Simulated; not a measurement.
# RhHf, r2SCAN: a self-consistent calculation at fixed positions

Program: an electronic-structure code (development build), plane waves with its own PAW datasets. The cell is a known structure type with other elements put in, at an estimated volume. It was generated, and needn't be a real material.

## Input

Lengths are in Å, energies in eV and positions fractional. Keys for the starting density, mixing and convergence are left out.

```yaml
crystal:
  lattice:
    - [3.226271, 0.0, 0.0]
    - [0.0, 3.226271, 0.0]
    - [0.0, 0.0, 3.226271]
  atoms:
    - { symbol: Rh, position: [0.5, 0.5, 0.5] }
    - { symbol: Hf, position: [0.0, 0.0, 0.0] }
kpoints:
  mp_grid: { grid: [6, 6, 6], shift: [0.5, 0.5, 0.5] }
magnetization:
  spin_polarized: false
scf:
  occupations: { method: fermi_dirac }
  lower_state_search: "off"
hamiltonian:
  pseudopotentials: { kind: paw }
  xc: r2scan
basis:
  ecutwfc: 500
```

## Result

- Free energy: -22150.0631 eV per cell, -11075.0316 eV per atom (its zero depends on the PAW datasets)
- Energy extrapolated to zero smearing: -22150.0211 eV per cell
- Valence electrons: 43
- k-points at the start of the run: 10
- Spin: not polarised

Electrons near each atom are the smooth valence density's integral over a sphere (radii in Å: Rh 1.40, Hf 1.40). The spheres may overlap, only waves up to 11 Å⁻¹ are summed, and the values aren't ionic charges.

| Atom | Electrons |
|---|---|
| Rh 1 | 16.49 |
| Hf 2 | 24.09 |

Long-wave Fourier components of the smooth valence density, as its integral over the cell times exp(-iG·r), in electrons:

| h k l | d, Å | Re | Im |
|---|---|---|---|
| 0 0 1 | 3.226 | 6.80 | 0.00 |
| 0 1 0 | 3.226 | 6.80 | 0.00 |
| 1 0 0 | 3.226 | 6.80 | 0.00 |
| 0 1 1 | 2.281 | 22.0 | 0.00 |
| 0 1 -1 | 2.281 | 22.0 | 0.00 |
| 1 0 1 | 2.281 | 22.0 | 0.00 |
| 1 0 -1 | 2.281 | 22.0 | 0.00 |
| 1 1 0 | 2.281 | 22.0 | 0.00 |
| 1 -1 0 | 2.281 | 22.0 | 0.00 |
| 1 1 1 | 1.863 | 5.30 | 0.00 |
| 1 1 -1 | 1.863 | 5.30 | 0.00 |
| 1 -1 1 | 1.863 | 5.30 | 0.00 |
| 1 -1 -1 | 1.863 | 5.30 | 0.00 |
| 0 0 2 | 1.613 | 13.4 | 0.00 |

This state isn't known to be the ground state.
